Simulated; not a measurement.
# InNi, a composed functional: a self-consistent calculation at fixed positions

Program: an electronic-structure code (development build), plane waves with its own PAW datasets. The cell is a known structure type with other elements put in, at an estimated volume. It was generated, and needn't be a real material.

## Input

Lengths are in Å, energies in eV and positions fractional. Keys for the starting density, mixing and convergence are left out.

```yaml
crystal:
  lattice:
    - [0.0, 3.03855324, 3.03855324]
    - [3.03855324, 0.0, 3.03855324]
    - [3.03855324, 3.03855324, 0.0]
  atoms:
    - { symbol: In, position: [0.25, 0.25, 0.25] }
    - { symbol: Ni, position: [0.0, 0.0, 0.0], spin: 2.0 }
kpoints:
  mp_grid: { grid: [5, 5, 5], shift: [0, 0, 0] }
magnetization:
  spin_polarized: true
scf:
  occupations: { method: fermi_dirac }
hamiltonian:
  pseudopotentials: { kind: paw }
  xc:
    exchange: pbe
    correlation: pbe
    exx: { coeff: 0.239, omega: 0.159 }
basis:
  ecutwfc: 420
```

## Result

- Free energy: -11437.9602 eV per cell, -5718.9801 eV per atom (its zero depends on the PAW datasets)
- Energy extrapolated to zero smearing: -11437.9430 eV per cell
- Valence electrons: 31
- k-points at the start of the run: 10
- Spin: collinear
- Total spin moment of the cell: about 1.0 μB

Electrons near each atom are the smooth valence density's integral over a sphere (radii in Å: In 1.40, Ni 1.38). The spheres may overlap, only waves up to 11 Å⁻¹ are summed, and the values aren't ionic charges. The spin moments are the program's own, from other spheres that don't overlap.

| Atom | Electrons | Spin moment, μB |
|---|---|---|
| In 1 | 11.46 | -0.01 |
| Ni 2 | 17.26 | 0.98 |

Long-wave Fourier components of the smooth valence density, as the integral over the cell of the density times exp(-iG·r), in electrons:

| h k l | d, Å | Re | Im |
|---|---|---|---|
| 0 0 1 | 3.509 | 14.5 | -8.48 |
| 0 1 0 | 3.509 | 14.5 | -8.48 |
| 1 0 0 | 3.509 | 14.6 | -8.46 |
| 1 1 1 | 3.509 | 14.5 | 8.48 |
| 0 1 1 | 3.039 | 6.06 | -0.02 |
| 1 0 1 | 3.039 | 6.06 | 0.02 |
| 1 1 0 | 3.039 | 6.06 | 0.02 |
| 0 1 -1 | 2.149 | 16.3 | 0.00 |
| 1 0 -1 | 2.149 | 16.5 | -0.01 |
| 1 1 2 | 2.149 | 16.3 | 0.00 |
| 1 2 1 | 2.149 | 16.3 | 0.00 |
| 1 -1 0 | 2.149 | 16.5 | -0.01 |
| 2 1 1 | 2.149 | 16.5 | -0.01 |
| 1 1 -1 | 1.832 | 9.77 | -4.15 |

This state isn't known to be the ground state.
